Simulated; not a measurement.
# CuO6TeSr2, LDA: a self-consistent calculation at fixed positions

Program: an electronic-structure code (development build), plane waves with its own PAW datasets. The cell is a known structure type with other elements put in, at an estimated volume. It was generated, and needn't be a real material.

## Input

Lengths are in Å, energies in eV and positions fractional. Keys for the starting density, mixing and convergence are left out.

```yaml
crystal:
  lattice:
    - [0.0, 5.497379, 0.0]
    - [5.497379, 0.0, 0.0]
    - [2.74869, 2.74869, -4.249472]
  atoms:
    - { symbol: Cu, position: [0.0, 0.0, 0.0] }
    - { symbol: O, position: [0.244, 0.263, 0.0] }
    - { symbol: O, position: [0.263, 0.756, 0.0] }
    - { symbol: O, position: [0.756, 0.737, 0.0] }
    - { symbol: O, position: [0.737, 0.244, 0.0] }
    - { symbol: Te, position: [0.5, 0.5, 0.0] }
    - { symbol: O, position: [0.281, 0.281, 0.438] }
    - { symbol: O, position: [0.719, 0.719, 0.562] }
    - { symbol: Sr, position: [0.75, 0.25, 0.5] }
    - { symbol: Sr, position: [0.25, 0.75, 0.5] }
kpoints:
  mp_grid: { grid: [4, 4, 4], shift: [0.0, 0.0, 0.5] }
magnetization:
  spin_polarized: true
  magnetic_field: 26.78
scf:
  occupations: { method: fermi_dirac }
hamiltonian:
  pseudopotentials: { kind: paw }
  xc: lda
basis:
  ecutwfc: 420
```

## Result

- Free energy: -23606.3151 eV per cell, -2360.6315 eV per atom (its zero depends on the PAW datasets)
- Energy extrapolated to zero smearing: -23606.2779 eV per cell
- Valence electrons: 91
- k-points at the start of the run: 32 (the crystal's symmetry wasn't imposed)
- Spin: collinear
- Total spin moment of the cell: about 0.5 μB

Electrons near each atom are the smooth valence density's integral over a sphere (radii in Å: Cu 1.40, O 0.95, Te 1.40, Sr 1.40). The spheres may overlap, only waves up to 11 Å⁻¹ are summed, and the values aren't ionic charges. The spin moments are the program's own, from other spheres that don't overlap.

| Atom | Electrons | Spin moment, μB |
|---|---|---|
| Cu 1 | 18.88 | 0.34 |
| O 2 | 5.72 | 0.03 |
| O 3 | 5.72 | 0.03 |
| O 4 | 5.72 | 0.03 |
| O 5 | 5.72 | 0.03 |
| Te 6 | 15.72 | 0.01 |
| O 7 | 5.73 | 0.02 |
| O 8 | 5.73 | 0.02 |
| Sr 9 | 8.01 | 0.00 |
| Sr 10 | 8.01 | 0.00 |

Long-wave Fourier components of the smooth valence density, as its integral over the cell times exp(-iG·r), in electrons:

| h k l | d, Å | Re | Im |
|---|---|---|---|
| 0 1 1 | 4.616 | 1.99 | 0.00 |
| 1 0 1 | 4.616 | 1.99 | 0.00 |
| 0 1 0 | 4.616 | 1.99 | 0.00 |
| 1 0 0 | 4.616 | 1.99 | 0.00 |
| 0 0 1 | 4.250 | 26.3 | 0.00 |
| 1 -1 0 | 3.887 | 25.0 | 0.00 |
| 1 1 1 | 3.887 | 25.0 | 0.00 |
| 1 1 2 | 2.868 | 23.5 | 0.00 |
| 1 -1 1 | 2.868 | 23.5 | 0.00 |
| 1 -1 -1 | 2.868 | 23.5 | 0.00 |
| 1 1 0 | 2.868 | 23.5 | 0.00 |
| 0 2 1 | 2.749 | 22.3 | 0.00 |
| 2 0 1 | 2.749 | 22.3 | 0.00 |
| 0 1 2 | 2.518 | 9.41 | 0.00 |

This state isn't known to be the ground state.
